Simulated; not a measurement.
# Rh3B2Ce, PBE +U: a self-consistent calculation at fixed positions

Program: an electronic-structure code (development build), plane waves with its own PAW datasets. The cell matches entry 1510971 of the Crystallography Open Database, at 1.008 times its volume per atom.

## Input

Lengths are in Å, energies in eV and positions fractional. Keys for the starting density, mixing and convergence are left out.

```yaml
crystal:
  lattice:
    - [5.48285637, 0.0, 0.0]
    - [-2.74142819, 4.74828996, 0.0]
    - [0.0, 0.0, 3.09782889]
  atoms:
    - { symbol: Rh, position: [0.5, 0.0, 0.5] }
    - { symbol: Rh, position: [0.5, 0.5, 0.5] }
    - { symbol: Rh, position: [0.0, 0.5, 0.5] }
    - { symbol: B, position: [0.3333, 0.6667, 0.0] }
    - { symbol: B, position: [0.6666, 0.3333, 0.0] }
    - { symbol: Ce, position: [0.0, 0.0, 0.0] }
kpoints:
  mp_grid: { grid: [4, 4, 6], shift: [0.0, 0.0, 0.0] }
magnetization:
  spin_polarized: true
scf:
  occupations: { method: fermi_dirac, width: 0.1407 }
hamiltonian:
  pseudopotentials: { kind: paw }
  xc: pbe
  hubbard:
    projectors: all-electron-ortho-atomic
    sites: [{ species: Ce, l: f, u_eff: 6.82 }]
basis:
  ecutwfc: 420
```

## Result

- Free energy: -26099.2144 eV per cell, -4349.8691 eV per atom (its zero depends on the PAW datasets)
- Energy extrapolated to zero smearing: -26099.1289 eV per cell
- Valence electrons: 69
- k-points at the start of the run: 52 (the crystal's symmetry wasn't imposed)
- Spin: collinear
- Total spin moment of the cell: about 1.1 μB

Electrons near each atom are the smooth valence density's integral over a sphere (radii in Å: Rh 1.40, B 1.15, Ce 1.40). The spheres may overlap, only waves up to 11 Å⁻¹ are summed, and the values aren't ionic charges. The spin moments are the program's own, from other spheres that don't overlap.

| Atom | Electrons | Spin moment, μB |
|---|---|---|
| Rh 1 | 16.63 | -0.01 |
| Rh 2 | 16.63 | -0.01 |
| Rh 3 | 16.63 | -0.01 |
| B 4 | 2.99 | 0.00 |
| B 5 | 2.99 | 0.00 |
| Ce 6 | 9.46 | 1.05 |

Eigenvalues of the Hubbard occupation matrices (spin up; spin down):

- Ce 6 4f: 0.01 0.01 0.01 0.01 0.01 0.01 0.98; 0.01 0.01 0.01 0.01 0.01 0.01 0.01

Long-wave Fourier components of the smooth valence density, as its integral over the cell times exp(-iG·r), in electrons:

| h k l | d, Å | Re | Im |
|---|---|---|---|
| 1 -1 0 | 4.748 | -8.23 | 0.00 |
| 1 0 0 | 4.748 | -8.23 | 0.00 |
| 0 1 0 | 4.748 | -8.23 | 0.00 |
| 0 0 1 | 3.098 | -25.3 | 0.00 |
| 2 -1 0 | 2.741 | -3.84 | 0.00 |
| 1 -2 0 | 2.741 | -3.84 | 0.00 |
| 1 1 0 | 2.741 | -3.84 | 0.00 |
| 1 -1 1 | 2.595 | 11.7 | 0.00 |
| 1 -1 -1 | 2.595 | 11.7 | 0.00 |
| 1 0 1 | 2.595 | 11.7 | 0.00 |
| 1 0 -1 | 2.595 | 11.7 | 0.00 |
| 0 1 1 | 2.595 | 11.7 | 0.00 |
| 0 1 -1 | 2.595 | 11.7 | 0.00 |
| 2 -2 0 | 2.374 | 27.2 | 0.00 |

This state isn't known to be the ground state. An open f shell has many self-consistent states, and a run often ends in a higher one.
